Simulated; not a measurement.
# OsZrF6, PBE with spin-orbit coupling: a self-consistent calculation at fixed positions

Program: an electronic-structure code (development build), plane waves with its own PAW datasets. The cell is a known structure type with other elements put in, at an estimated volume. It was generated, and needn't be a real material.

## Input

Lengths are in Å, energies in eV and positions fractional. Keys for the starting density, mixing and convergence are left out.

```yaml
crystal:
  lattice:
    - [0.0, 3.99333121, 3.99333121]
    - [3.99333121, 0.0, 3.99333121]
    - [3.99333121, 3.99333121, 0.0]
  atoms:
    - { symbol: Os, position: [0.0, 0.0, 0.0], spin: 2, spin_axis: [0.70711, 0.70711, 0.0] }
    - { symbol: Zr, position: [0.5, 0.5, 0.5] }
    - { symbol: F, position: [0.748, 0.252, 0.252] }
    - { symbol: F, position: [0.252, 0.748, 0.252] }
    - { symbol: F, position: [0.252, 0.748, 0.748] }
    - { symbol: F, position: [0.748, 0.252, 0.748] }
    - { symbol: F, position: [0.252, 0.252, 0.748] }
    - { symbol: F, position: [0.748, 0.748, 0.252] }
kpoints:
  mp_grid: { grid: [4, 4, 4], shift: [0.0, 0.0, 0.0] }
magnetization:
  noncollinear: true
  spin_orbit: true
scf:
  occupations: { method: fermi_dirac }
hamiltonian:
  pseudopotentials: { kind: paw_fr }
  xc: pbe
basis:
  ecutwfc: 420
```

## Result

- Free energy: -20451.1934 eV per cell, -2556.3992 eV per atom (its zero depends on the PAW datasets)
- Energy extrapolated to zero smearing: -20451.1929 eV per cell
- Valence electrons: 70
- k-points at the start of the run: 18
- Spin: spinor wavefunctions, with every site's spin moment under 0.01 μB

Electrons near each atom are the smooth valence density's integral over a sphere (radii in Å: Os 1.40, Zr 1.40, F 0.96). The spheres may overlap, only waves up to 11 Å⁻¹ are summed, and the values aren't ionic charges.

| Atom | Electrons |
|---|---|
| Os 1 | 15.20 |
| Zr 2 | 10.78 |
| F 3 | 6.79 |
| F 4 | 6.79 |
| F 5 | 6.79 |
| F 6 | 6.79 |
| F 7 | 6.79 |
| F 8 | 6.79 |

Long-wave Fourier components of the smooth valence density, as its integral over the cell times exp(-iG·r), in electrons:

| h k l | d, Å | Re | Im |
|---|---|---|---|
| 0 1 0 | 4.611 | 3.46 | 0.00 |
| 1 0 0 | 4.611 | 3.46 | 0.00 |
| 0 0 1 | 4.611 | 3.46 | 0.00 |
| 1 1 1 | 4.611 | 3.46 | 0.00 |
| 1 1 0 | 3.993 | 31.1 | 0.00 |
| 0 1 1 | 3.993 | 31.1 | 0.00 |
| 1 0 1 | 3.993 | 31.1 | 0.00 |
| 1 2 1 | 2.824 | 3.44 | 0.00 |
| 1 -1 0 | 2.824 | 3.44 | 0.00 |
| 2 1 1 | 2.824 | 3.44 | 0.00 |
| 0 1 -1 | 2.824 | 3.44 | 0.00 |
| 1 0 -1 | 2.824 | 3.44 | 0.00 |
| 1 1 2 | 2.824 | 3.44 | 0.00 |
| 0 2 1 | 2.408 | 2.73 | 0.00 |

This state isn't known to be the ground state.
